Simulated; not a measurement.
# Na2Cr2S4, r2SCAN: a self-consistent calculation at fixed positions

Program: an electronic-structure code (development build), plane waves with its own PAW datasets. The cell is strained, with displaced atoms. It was generated, and needn't be a real material.

## Input

Lengths are in Å, energies in eV and positions fractional. Keys for the starting density, mixing and convergence are left out.

```yaml
crystal:
  lattice:
    - [5.419733, 3.126187, 0.003214]
    - [-1.815725, 3.142031, 0.0145]
    - [-1.821394, 1.074463, 6.60538]
  atoms:
    - { symbol: Na, position: [0.22637, 0.245232, 0.497752] }
    - { symbol: Na, position: [0.743927, 0.749538, 0.4902] }
    - { symbol: Cr, position: [0.961408, 0.050531, 0.977625] }
    - { symbol: Cr, position: [0.495826, 0.433545, 0.028345] }
    - { symbol: S, position: [0.095776, 0.681075, 0.754213] }
    - { symbol: S, position: [0.639107, 0.037589, 0.801783] }
    - { symbol: S, position: [0.357166, 0.853856, 0.185087] }
    - { symbol: S, position: [0.850795, 0.440561, 0.188472] }
kpoints:
  mp_grid: { grid: [3, 5, 3], shift: [0.0, 0.5, 0.5] }
magnetization:
  spin_polarized: false
scf:
  occupations: { method: gaussian, width: 0.0682 }
  lower_state_search: "off"
hamiltonian:
  pseudopotentials: { kind: paw }
  xc: r2scan
basis:
  ecutwfc: 500
```

## Result

- Free energy: -13370.5638 eV per cell, -1671.3205 eV per atom (its zero depends on the PAW datasets)
- Energy extrapolated to zero smearing: -13370.5487 eV per cell
- Valence electrons: 70
- k-points at the start of the run: 23
- Spin: not polarised

Electrons near each atom are the smooth valence density's integral over a sphere (radii in Å: Na 1.40, Cr 1.40, S 1.32). The spheres may overlap, only waves up to 11 Å⁻¹ are summed, and the values aren't ionic charges.

| Atom | Electrons |
|---|---|
| Na 1 | 8.31 |
| Na 2 | 8.32 |
| Cr 3 | 13.27 |
| Cr 4 | 13.27 |
| S 5 | 5.32 |
| S 6 | 5.41 |
| S 7 | 5.42 |
| S 8 | 5.43 |

Long-wave Fourier components of the smooth valence density, as the integral over the cell of the density times exp(-iG·r), in electrons:

| h k l | d, Å | Re | Im |
|---|---|---|---|
| 0 0 1 | 6.598 | 14.3 | -0.51 |
| 1 0 0 | 6.181 | 1.33 | 3.87 |
| 1 0 -1 | 4.907 | -1.45 | -1.37 |
| 1 0 1 | 4.198 | -2.53 | 7.70 |
| 0 1 1 | 3.506 | -0.09 | -1.12 |
| 0 1 0 | 3.492 | 1.32 | -3.62 |
| 0 0 2 | 3.299 | 22.5 | -2.08 |
| 1 0 -2 | 3.118 | 2.45 | -3.29 |
| 1 -1 -1 | 3.104 | 3.22 | 1.09 |
| 1 1 0 | 3.096 | 3.94 | 1.76 |
| 2 0 0 | 3.091 | 3.81 | 2.50 |
| 1 1 1 | 2.998 | 21.5 | 3.24 |
| 1 -1 0 | 2.988 | 20.4 | 1.25 |
| 2 0 -1 | 2.982 | 20.6 | 6.59 |

This state isn't known to be the ground state. Spin polarisation was switched off, and a magnetic state may lie much lower.
